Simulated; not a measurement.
# Pd2Dy, PBE +U: a self-consistent calculation at fixed positions

Program: an electronic-structure code (development build), plane waves with its own PAW datasets. The cell is strained, with displaced atoms. It was generated, and needn't be a real material.

## Input

Lengths are in Å, energies in eV and positions fractional. Keys for the starting density, mixing and convergence are left out.

```yaml
crystal:
  lattice:
    - [-0.002551, 3.997522, 0.026793]
    - [4.063895, -0.002551, 0.016639]
    - [2.01041, 1.964859, -4.846355]
  atoms:
    - { symbol: Pd, position: [0.748255, 0.213988, 0.497637], spin: 1.0 }
    - { symbol: Pd, position: [0.234149, 0.854904, 0.464276], spin: 1.0 }
    - { symbol: Dy, position: [0.966169, 0.931023, 0.083438], spin: 5.0 }
kpoints:
  mp_grid: { grid: [5, 5, 4], shift: [0.5, 0.5, 0.0] }
magnetization:
  spin_polarized: true
scf:
  occupations: { method: fermi_dirac }
hamiltonian:
  pseudopotentials: { kind: paw }
  xc: pbe
  hubbard:
    projectors: all-electron-ortho-atomic
    sites:
      - { species: Dy, l: f, u: 5.57, j: 0.4 }
      - { species: Pd, l: d, u: 1.43, j: 0.7 }
basis:
  ecutwfc: 420
```

## Result

- Free energy: -24550.7343 eV per cell, -8183.5781 eV per atom (its zero depends on the PAW datasets)
- Energy extrapolated to zero smearing: -24550.6851 eV per cell
- Valence electrons: 56
- k-points at the start of the run: 51
- Spin: collinear
- Total spin moment of the cell: about 4.9 μB

Electrons near each atom are the smooth valence density's integral over a sphere (radii in Å: Pd 1.40, Dy 1.40). The spheres may overlap, only waves up to 11 Å⁻¹ are summed, and the values aren't ionic charges. The spin moments are the program's own, from other spheres that don't overlap.

| Atom | Electrons | Spin moment, μB |
|---|---|---|
| Pd 1 | 17.32 | -0.01 |
| Pd 2 | 17.36 | -0.01 |
| Dy 3 | 17.73 | 4.76 |

Long-wave Fourier components of the smooth valence density, as its integral over the cell times exp(-iG·r), in electrons:

| h k l | d, Å | Re | Im |
|---|---|---|---|
| 0 0 1 | 4.868 | -16.1 | -11.8 |
| 0 1 0 | 3.761 | 24.4 | 3.52 |
| 0 1 1 | 3.739 | 5.35 | -0.47 |
| 1 0 0 | 3.715 | 15.1 | 3.09 |
| 1 0 1 | 3.680 | 9.54 | -5.06 |
| 1 -1 0 | 2.852 | -7.14 | -7.96 |
| 1 1 1 | 2.848 | -9.25 | 2.33 |
| 0 1 -1 | 2.546 | -3.48 | 12.5 |
| 1 0 -1 | 2.536 | 9.33 | 7.32 |
| 0 1 2 | 2.526 | 13.5 | -6.19 |
| 1 0 2 | 2.503 | 12.0 | -6.57 |
| 1 1 0 | 2.475 | 26.4 | 3.56 |
| 1 -1 -1 | 2.465 | 28.1 | 5.82 |
| 1 -1 1 | 2.457 | 22.7 | -1.09 |

This state isn't known to be the ground state. An open f shell has many self-consistent states, and a run often ends in a higher one.
